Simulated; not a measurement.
# OZn4As3, Hartree-Fock: a self-consistent calculation at fixed positions

Program: an electronic-structure code (development build), plane waves with its own PAW datasets. The cell is a known structure type with other elements put in, at an estimated volume. It was generated, and needn't be a real material.

## Input

Lengths are in Å, energies in eV and positions fractional. Keys for the starting density, mixing and convergence are left out.

```yaml
crystal:
  lattice:
    - [1.9903, 3.447294, 0.0]
    - [-1.9903, 3.447294, 0.0]
    - [0.0, -2.298196, 10.457337]
  atoms:
    - { symbol: O, position: [0.5, 0.5, 0.5] }
    - { symbol: Zn, position: [0.09206, 0.09206, 0.27618] }
    - { symbol: Zn, position: [0.90794, 0.90794, 0.72382] }
    - { symbol: Zn, position: [0.3006, 0.3006, 0.9018] }
    - { symbol: Zn, position: [0.6994, 0.6994, 0.0982] }
    - { symbol: As, position: [0.22599, 0.22599, 0.67797] }
    - { symbol: As, position: [0.77401, 0.77401, 0.32203] }
    - { symbol: As, position: [0.0, 0.0, 0.0] }
kpoints:
  mp_grid: { grid: [4, 4, 1], shift: [0, 0, 0] }
magnetization:
  spin_polarized: false
scf:
  occupations: { method: fermi_dirac }
hamiltonian:
  pseudopotentials: { kind: paw }
  xc: hf
basis:
  ecutwfc: 420
```

## Result

The hybrid ran on the mesh above. Its free energy and density were then corrected to a 5×5×2 mesh, by adding the change that a PBE run showed between the two meshes.

- Free energy: -28123.9676 eV per cell, -3515.4960 eV per atom (its zero depends on the PAW datasets)
- Valence electrons: 99
- k-points at the start of the run: 7
- Spin: not polarised

Electrons near each atom are the smooth valence density's integral over a sphere (radii in Å: O 0.95, Zn 1.40, As 1.40). The spheres may overlap, only waves up to 11 Å⁻¹ are summed, and the values aren't ionic charges.

| Atom | Electrons |
|---|---|
| O 1 | 5.14 |
| Zn 2 | 11.47 |
| Zn 3 | 11.47 |
| Zn 4 | 11.38 |
| Zn 5 | 11.38 |
| As 6 | 14.27 |
| As 7 | 14.27 |
| As 8 | 14.45 |

Long-wave Fourier components of the smooth valence density, as its integral over the cell times exp(-iG·r), in electrons:

| h k l | d, Å | Re | Im |
|---|---|---|---|
| 0 0 1 | 10.457 | 10.9 | 0.00 |
| 0 0 2 | 5.229 | -10.8 | 0.00 |
| 0 0 3 | 3.486 | 31.7 | 0.00 |
| 0 1 0 | 3.427 | 19.0 | 0.00 |
| 1 1 -1 | 3.427 | 19.2 | 0.00 |
| 1 0 0 | 3.427 | 19.0 | 0.00 |
| 0 1 -1 | 3.367 | -12.3 | 0.00 |
| 1 1 0 | 3.367 | -12.6 | 0.00 |
| 1 0 -1 | 3.367 | -12.3 | 0.00 |
| 0 1 1 | 3.156 | 25.5 | 0.00 |
| 1 1 -2 | 3.156 | 25.4 | 0.00 |
| 1 0 1 | 3.156 | 25.5 | 0.00 |
| 0 1 -2 | 3.021 | -13.9 | 0.00 |
| 1 1 1 | 3.021 | -13.7 | 0.00 |

This state isn't known to be the ground state.
